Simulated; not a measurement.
# F4Al2Rb2, a composed functional: a self-consistent calculation at fixed positions

Program: an electronic-structure code (development build), plane waves with its own PAW datasets. The cell is a known structure type with other elements put in, then strained and with its atoms displaced. It was generated, and needn't be a real material.

## Input

Lengths are in Å, energies in eV and positions fractional. Keys for the starting density, mixing and convergence are left out.

```yaml
crystal:
  lattice:
    - [0.018472, 4.026786, 4.028205]
    - [4.042982, 0.006429, 4.040248]
    - [4.042293, 4.038139, 0.007119]
  atoms:
    - { symbol: F, position: [0.12121, 0.131187, 0.126324] }
    - { symbol: F, position: [0.622423, 0.125549, 0.122318] }
    - { symbol: F, position: [0.121943, 0.133716, 0.621292] }
    - { symbol: F, position: [0.129889, 0.626929, 0.12462] }
    - { symbol: Al, position: [0.001964, 0.99803, 0.997406] }
    - { symbol: Al, position: [0.253223, 0.252051, 0.253056] }
    - { symbol: Rb, position: [0.502944, 0.50151, 0.504534] }
    - { symbol: Rb, position: [0.75264, 0.746306, 0.759588] }
kpoints:
  mp_grid: { grid: [4, 4, 4], shift: [0.0, 0.0, 0.0] }
magnetization:
  spin_polarized: false
scf:
  occupations: { method: cold, width: 0.0436 }
  lower_state_search: "off"
hamiltonian:
  pseudopotentials: { kind: paw }
  xc: { exchange: b88, correlation: pbe }
basis:
  ecutwfc: 420
```

## Result

- Free energy: -10877.7383 eV per cell, -1359.7173 eV per atom (its zero depends on the PAW datasets)
- Energy extrapolated to zero smearing: -10877.7383 eV per cell
- Valence electrons: 52
- k-points at the start of the run: 36
- Spin: not polarised

Electrons near each atom are the smooth valence density's integral over a sphere (radii in Å: F 0.96, Al 1.40, Rb 1.40). The spheres may overlap, only waves up to 11 Å⁻¹ are summed, and the values aren't ionic charges.

| Atom | Electrons |
|---|---|
| F 1 | 6.82 |
| F 2 | 6.84 |
| F 3 | 6.85 |
| F 4 | 6.84 |
| Al 5 | 4.34 |
| Al 6 | 4.61 |
| Rb 7 | 7.56 |
| Rb 8 | 7.56 |

Long-wave Fourier components of the smooth valence density, as its integral over the cell times exp(-iG·r), in electrons:

| h k l | d, Å | Re | Im |
|---|---|---|---|
| 1 1 1 | 4.667 | 3.80 | 4.41 |
| 0 1 0 | 4.657 | 3.53 | -4.32 |
| 0 0 1 | 4.656 | 4.34 | -3.92 |
| 1 0 0 | 4.639 | 4.10 | -3.98 |
| 0 1 1 | 4.033 | 0.03 | 0.07 |
| 1 1 0 | 4.031 | -0.13 | -0.16 |
| 1 0 1 | 4.029 | -0.49 | 0.20 |
| 1 2 1 | 2.858 | 8.36 | 0.01 |
| 1 1 2 | 2.857 | 8.32 | -0.63 |
| 0 1 -1 | 2.851 | 8.37 | 0.62 |
| 2 1 1 | 2.848 | 8.28 | -1.17 |
| 1 0 -1 | 2.844 | 8.32 | 0.21 |
| 1 -1 0 | 2.844 | 8.30 | 0.49 |
| 1 2 2 | 2.438 | -8.66 | 10.6 |

This state isn't known to be the ground state.
